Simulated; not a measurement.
# Se2SbRb, a composed functional: a self-consistent calculation at fixed positions

Program: an electronic-structure code (development build), plane waves with its own PAW datasets. The cell is a known structure type with other elements put in, at an estimated volume. It was generated, and needn't be a real material.

## Input

Lengths are in Å, energies in eV and positions fractional. Keys for the starting density, mixing and convergence are left out.

```yaml
crystal:
  lattice:
    - [2.156545, 3.735243, 0.0]
    - [-2.156545, 3.735243, 0.0]
    - [-2.156545, 1.245078, 7.751952]
  atoms:
    - { symbol: Se, position: [0.2345, 0.531, 0.7035] }
    - { symbol: Se, position: [0.7655, 0.469, 0.2965] }
    - { symbol: Sb, position: [0.5, 0.0, 0.5] }
    - { symbol: Rb, position: [0.0, 0.0, 0.0] }
kpoints:
  mp_grid: { grid: [3, 3, 1], shift: [0, 0, 0] }
magnetization:
  spin_polarized: false
scf:
  occupations: { method: fermi_dirac }
hamiltonian:
  pseudopotentials: { kind: paw }
  xc:
    exchange: pbe
    correlation: pbe
    exx: { coeff: 0.185, omega: 0.206 }
basis:
  ecutwfc: 420
```

## Result

The hybrid ran on the mesh above. Its free energy and density were then corrected to a 5×5×3 mesh, by adding the change that a PBE run showed between the two meshes.

- Free energy: -20699.7308 eV per cell, -5174.9327 eV per atom (its zero depends on the PAW datasets)
- Valence electrons: 56
- k-points at the start of the run: 4
- Spin: not polarised

Electrons near each atom are the smooth valence density's integral over a sphere (radii in Å: Se 1.40, Sb 1.40, Rb 1.40). The spheres may overlap, only waves up to 11 Å⁻¹ are summed, and the values aren't ionic charges.

| Atom | Electrons |
|---|---|
| Se 1 | 14.96 |
| Se 2 | 14.96 |
| Sb 3 | 12.71 |
| Rb 4 | 7.45 |

Long-wave Fourier components of the smooth valence density, as the integral over the cell of the density times exp(-iG·r), in electrons:

| h k l | d, Å | Re | Im |
|---|---|---|---|
| 0 0 1 | 7.752 | -14.5 | 0.00 |
| 0 0 2 | 3.876 | -5.15 | 0.00 |
| 0 1 1 | 3.688 | -2.52 | 0.00 |
| 1 0 0 | 3.688 | -2.52 | 0.00 |
| 1 1 0 | 3.688 | -2.52 | 0.00 |
| 1 0 -1 | 3.556 | -8.71 | 0.00 |
| 1 1 1 | 3.556 | -8.71 | 0.00 |
| 0 1 0 | 3.556 | -8.71 | 0.00 |
| 0 1 2 | 3.143 | 34.3 | 0.00 |
| 1 0 1 | 3.143 | 34.3 | 0.00 |
| 1 1 -1 | 3.143 | 34.3 | 0.00 |
| 1 0 -2 | 2.912 | 5.40 | 0.00 |
| 1 1 2 | 2.912 | 5.40 | 0.00 |
| 0 1 -1 | 2.912 | 5.40 | 0.00 |

This state isn't known to be the ground state.
